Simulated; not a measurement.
# BiO8Cr2Pt, a composed functional: a self-consistent calculation at fixed positions

Program: an electronic-structure code (development build), plane waves with its own PAW datasets. The cell is a known structure type with other elements put in, then strained and with its atoms displaced. It was generated, and needn't be a real material.

## Input

Lengths are in Å, energies in eV and positions fractional. Keys for the starting density, mixing and convergence are left out.

```yaml
crystal:
  lattice:
    - [-0.000797, 5.027817, 0.008208]
    - [5.042956, -0.000797, -0.000532]
    - [2.521699, 2.503939, -5.900064]
  atoms:
    - { symbol: Bi, position: [0.502765, 0.490421, 0.007154] }
    - { symbol: O, position: [0.19997, 0.329314, 0.847543] }
    - { symbol: O, position: [0.664822, 0.056173, 0.15133] }
    - { symbol: O, position: [0.951237, 0.833924, 0.842266] }
    - { symbol: O, position: [0.169269, 0.79169, 0.152443] }
    - { symbol: Cr, position: [0.997044, 0.002751, 0.996795] }
    - { symbol: O, position: [0.7969, 0.406406, 0.665204] }
    - { symbol: O, position: [0.598749, 0.45748, 0.33617] }
    - { symbol: O, position: [0.540655, 0.940878, 0.6556] }
    - { symbol: O, position: [0.075961, 0.200049, 0.341678] }
    - { symbol: Pt, position: [0.256052, 0.757265, 0.493262] }
    - { symbol: Cr, position: [0.744655, 0.256882, 0.501899] }
kpoints:
  mp_grid: { grid: [4, 4, 3], shift: [0.0, 0.5, 0.5] }
magnetization:
  spin_polarized: false
scf:
  occupations: { method: fermi_dirac }
  lower_state_search: "off"
hamiltonian:
  pseudopotentials: { kind: paw }
  xc: { exchange: r2scan, correlation: pbe }
basis:
  ecutwfc: 500
```

## Result

- Free energy: -36251.8125 eV per cell, -3020.9844 eV per atom (its zero depends on the PAW datasets)
- Energy extrapolated to zero smearing: -36251.7171 eV per cell
- Valence electrons: 109
- k-points at the start of the run: 24
- Spin: not polarised

Electrons near each atom are the smooth valence density's integral over a sphere (radii in Å: Bi 1.40, O 0.95, Cr 1.40, Pt 1.40). The spheres may overlap, only waves up to 11 Å⁻¹ are summed, and the values aren't ionic charges.

| Atom | Electrons |
|---|---|
| Bi 1 | 12.42 |
| O 2 | 5.71 |
| O 3 | 5.71 |
| O 4 | 5.72 |
| O 5 | 5.69 |
| Cr 6 | 16.23 |
| O 7 | 5.73 |
| O 8 | 5.77 |
| O 9 | 5.73 |
| O 10 | 5.68 |
| Pt 11 | 16.42 |
| Cr 12 | 16.61 |

Long-wave Fourier components of the smooth valence density, as its integral over the cell times exp(-iG·r), in electrons:

| h k l | d, Å | Re | Im |
|---|---|---|---|
| 0 0 1 | 5.904 | -2.61 | -0.72 |
| 0 1 1 | 4.638 | 4.20 | 0.82 |
| 0 1 0 | 4.637 | 4.28 | -2.19 |
| 1 0 0 | 4.631 | 3.02 | 1.01 |
| 1 0 1 | 4.620 | 3.90 | 0.87 |
| 1 -1 0 | 3.561 | -4.79 | -1.83 |
| 1 1 1 | 3.560 | -3.99 | 1.46 |
| 1 0 -1 | 3.104 | 9.09 | -5.38 |
| 0 1 2 | 3.103 | 7.13 | -4.25 |
| 0 1 -1 | 3.102 | 6.41 | 3.29 |
| 1 0 2 | 3.094 | 7.86 | 6.36 |
| 1 -1 -1 | 3.053 | 38.0 | 0.76 |
| 1 1 0 | 3.051 | 37.7 | -0.75 |
| 1 -1 1 | 3.046 | 37.0 | 0.53 |

This state isn't known to be the ground state.
